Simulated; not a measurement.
# O2TbRb, PBE0: a self-consistent calculation at fixed positions

Program: an electronic-structure code (development build), plane waves with its own PAW datasets. The cell is a known structure type with other elements put in, at an estimated volume. It was generated, and needn't be a real material.

## Input

Lengths are in Å, energies in eV and positions fractional. Keys for the starting density, mixing and convergence are left out.

```yaml
crystal:
  lattice:
    - [3.49145584, 0.0, 0.0]
    - [-1.74572742, 3.02369164, 0.0]
    - [-1.74572742, 1.00789688, 6.54437465]
  atoms:
    - { symbol: O, position: [0.223, 0.777, 0.669] }
    - { symbol: O, position: [0.777, 0.223, 0.331] }
    - { symbol: Tb, position: [0.5, 0.5, 0.5], spin: 6.0 }
    - { symbol: Rb, position: [0.0, 0.0, 0.0] }
kpoints:
  mp_grid: { grid: [2, 2, 1], shift: [0, 0, 0] }
magnetization:
  spin_polarized: true
scf:
  occupations: { method: methfessel_paxton, width: 0.0106 }
hamiltonian:
  pseudopotentials: { kind: paw }
  xc: pbe0
basis:
  ecutwfc: 420
```

## Result

The hybrid ran on the mesh above. Its free energy and density were then corrected to a 6×6×3 mesh, by adding the change that a PBE run showed between the two meshes.

- Free energy: -14353.8802 eV per cell, -3588.4700 eV per atom (its zero depends on the PAW datasets)
- Valence electrons: 40
- k-points at the start of the run: 3
- Spin: collinear
- Total spin moment of the cell: about 6.0 μB

Electrons near each atom are the smooth valence density's integral over a sphere (radii in Å: O 0.95, Tb 1.40, Rb 1.40). The spheres may overlap, only waves up to 11 Å⁻¹ are summed, and the values aren't ionic charges. The spin moments are the program's own, from other spheres that don't overlap.

| Atom | Electrons | Spin moment, μB |
|---|---|---|
| O 1 | 5.72 | 0.01 |
| O 2 | 5.72 | 0.01 |
| Tb 3 | 16.86 | 5.90 |
| Rb 4 | 7.51 | 0.00 |

Long-wave Fourier components of the smooth valence density, as its integral over the cell times exp(-iG·r), in electrons:

| h k l | d, Å | Re | Im |
|---|---|---|---|
| 0 0 1 | 6.544 | -15.0 | 0.00 |
| 0 0 2 | 3.272 | 11.7 | 0.00 |
| 0 1 0 | 2.989 | -5.74 | 0.00 |
| 1 0 0 | 2.989 | -5.74 | 0.00 |
| 1 -1 -1 | 2.989 | -5.73 | 0.00 |
| 1 0 -1 | 2.890 | 6.65 | 0.00 |
| 1 -1 0 | 2.890 | 6.66 | 0.00 |
| 0 1 1 | 2.890 | 6.65 | 0.00 |
| 0 1 -1 | 2.574 | 19.9 | 0.00 |
| 1 0 1 | 2.574 | 19.9 | 0.00 |
| 1 -1 -2 | 2.574 | 19.9 | 0.00 |
| 0 1 2 | 2.396 | -0.90 | 0.00 |
| 1 0 -2 | 2.396 | -0.90 | 0.00 |
| 1 -1 1 | 2.396 | -0.90 | 0.00 |

This state isn't known to be the ground state. A hybrid can settle in a wrong state on a partly filled d or f shell, so these values are doubtful.
